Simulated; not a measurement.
# YSe2Rb, a composed functional: a self-consistent calculation at fixed positions

Program: an electronic-structure code (development build), plane waves with its own PAW datasets. The cell is a known structure type with other elements put in, then strained and with its atoms displaced. It was generated, and needn't be a real material.

## Input

Lengths are in Å, energies in eV and positions fractional. Keys for the starting density, mixing and convergence are left out.

```yaml
crystal:
  lattice:
    - [4.385737, 0.108152, -0.04326]
    - [-2.099206, 3.85464, -0.038937]
    - [-2.238614, 1.124401, 7.572536]
  atoms:
    - { symbol: "Y", position: [0.526284, 0.510589, 0.514317] }
    - { symbol: Se, position: [0.202004, 0.72771, 0.691688] }
    - { symbol: Se, position: [0.765638, 0.212999, 0.310521] }
    - { symbol: Rb, position: [0.066849, 0.042622, 0.016705] }
kpoints:
  mp_grid: { grid: [5, 5, 3], shift: [0.0, 0.0, 0.5] }
magnetization:
  spin_polarized: false
scf:
  occupations: { method: cold, width: 0.0183 }
  lower_state_search: "off"
hamiltonian:
  pseudopotentials: { kind: paw }
  xc:
    exchange: { pbe: { weight: 1.0, kappa: 1.231, mu: 0.2321 } }
    correlation: pbe
basis:
  ecutwfc: 420
```

## Result

- Free energy: -18108.2362 eV per cell, -4527.0591 eV per atom (its zero depends on the PAW datasets)
- Energy extrapolated to zero smearing: -18108.2362 eV per cell
- Valence electrons: 52
- k-points at the start of the run: 38
- Spin: not polarised

Electrons near each atom are the smooth valence density's integral over a sphere (radii in Å: Y 1.40, Se 1.40, Rb 1.40). The spheres may overlap, only waves up to 11 Å⁻¹ are summed, and the values aren't ionic charges.

| Atom | Electrons |
|---|---|
| Y 1 | 8.74 |
| Se 2 | 15.13 |
| Se 3 | 15.08 |
| Rb 4 | 7.48 |

Long-wave Fourier components of the smooth valence density, as its integral over the cell times exp(-iG·r), in electrons:

| h k l | d, Å | Re | Im |
|---|---|---|---|
| 0 0 1 | 7.567 | -12.7 | 0.08 |
| 0 1 0 | 3.868 | -0.17 | -0.78 |
| 1 0 0 | 3.825 | 3.48 | -0.61 |
| 0 0 2 | 3.784 | -6.74 | -2.01 |
| 1 0 -1 | 3.727 | -13.0 | -4.81 |
| 1 -1 -1 | 3.696 | 2.06 | -0.44 |
| 0 1 1 | 3.657 | -11.9 | -7.07 |
| 1 -1 0 | 3.555 | -12.3 | 0.62 |
| 0 1 -1 | 3.264 | 31.0 | 3.45 |
| 1 0 1 | 3.168 | 28.2 | -1.79 |
| 1 -1 -2 | 3.127 | 29.5 | -0.72 |
| 1 0 -2 | 3.008 | 10.2 | 0.39 |
| 0 1 2 | 2.915 | 12.3 | 1.79 |
| 1 -1 1 | 2.887 | 11.2 | -1.20 |

This state isn't known to be the ground state.
